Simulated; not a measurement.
# S, PBE: a self-consistent calculation at fixed positions

Program: an electronic-structure code (development build), plane waves with its own PAW datasets. The system is an isolated atom, molecule or cluster in a periodic box.

## Input

Lengths are in Å, energies in eV and positions fractional. Keys for the starting density, mixing and convergence are left out.

```yaml
crystal:
  lattice:
    - [7.948232, 0.0, 0.0]
    - [0.0, 9.57405, 0.0]
    - [0.0, 0.0, 9.232302]
  atoms:
    - { symbol: S, position: [0.278648, 0.158248, 0.043413] }
kpoints:
  mp_grid: { grid: [1, 1, 1], shift: [0.0, 0.0, 0.0] }
magnetization:
  spin_polarized: false
scf:
  occupations: { method: fermi_dirac }
  lower_state_search: "off"
hamiltonian:
  pseudopotentials: { kind: paw }
  xc: pbe
basis:
  ecutwfc: 420
```

## Result

- Free energy: -898.3485 eV per cell, -898.3485 eV per atom (its zero depends on the PAW datasets)
- Energy extrapolated to zero smearing: -898.1575 eV per cell
- Valence electrons: 6
- k-points at the start of the run: 1
- Spin: not polarised

Electrons near each atom are the smooth valence density's integral over a sphere (radii in Å: S 1.32). The spheres may overlap, only waves up to 11 Å⁻¹ are summed, and the values aren't ionic charges.

| Atom | Electrons |
|---|---|
| S 1 | 4.69 |

Long-wave Fourier components of the smooth valence density, as its integral over the cell times exp(-iG·r), in electrons:

| h k l | d, Å | Re | Im |
|---|---|---|---|
| 0 1 0 | 9.574 | 2.99 | -4.59 |
| 0 0 1 | 9.232 | 5.24 | -1.47 |
| 1 0 0 | 7.948 | -0.94 | -5.18 |
| 0 1 1 | 6.646 | 1.49 | -4.75 |
| 0 1 -1 | 6.646 | 3.74 | -3.29 |
| 1 1 0 | 6.115 | -4.44 | -1.86 |
| 1 -1 0 | 6.115 | 3.50 | -3.30 |
| 1 0 1 | 6.024 | -2.09 | -4.30 |
| 1 0 -1 | 6.024 | 0.44 | -4.76 |
| 1 1 1 | 5.098 | -4.35 | -0.54 |
| 1 1 -1 | 5.098 | -3.43 | -2.72 |
| 1 -1 1 | 5.098 | 2.26 | -3.75 |
| 1 -1 -1 | 5.098 | 3.88 | -2.04 |
| 0 2 0 | 4.787 | -1.70 | -3.84 |

This state isn't known to be the ground state.
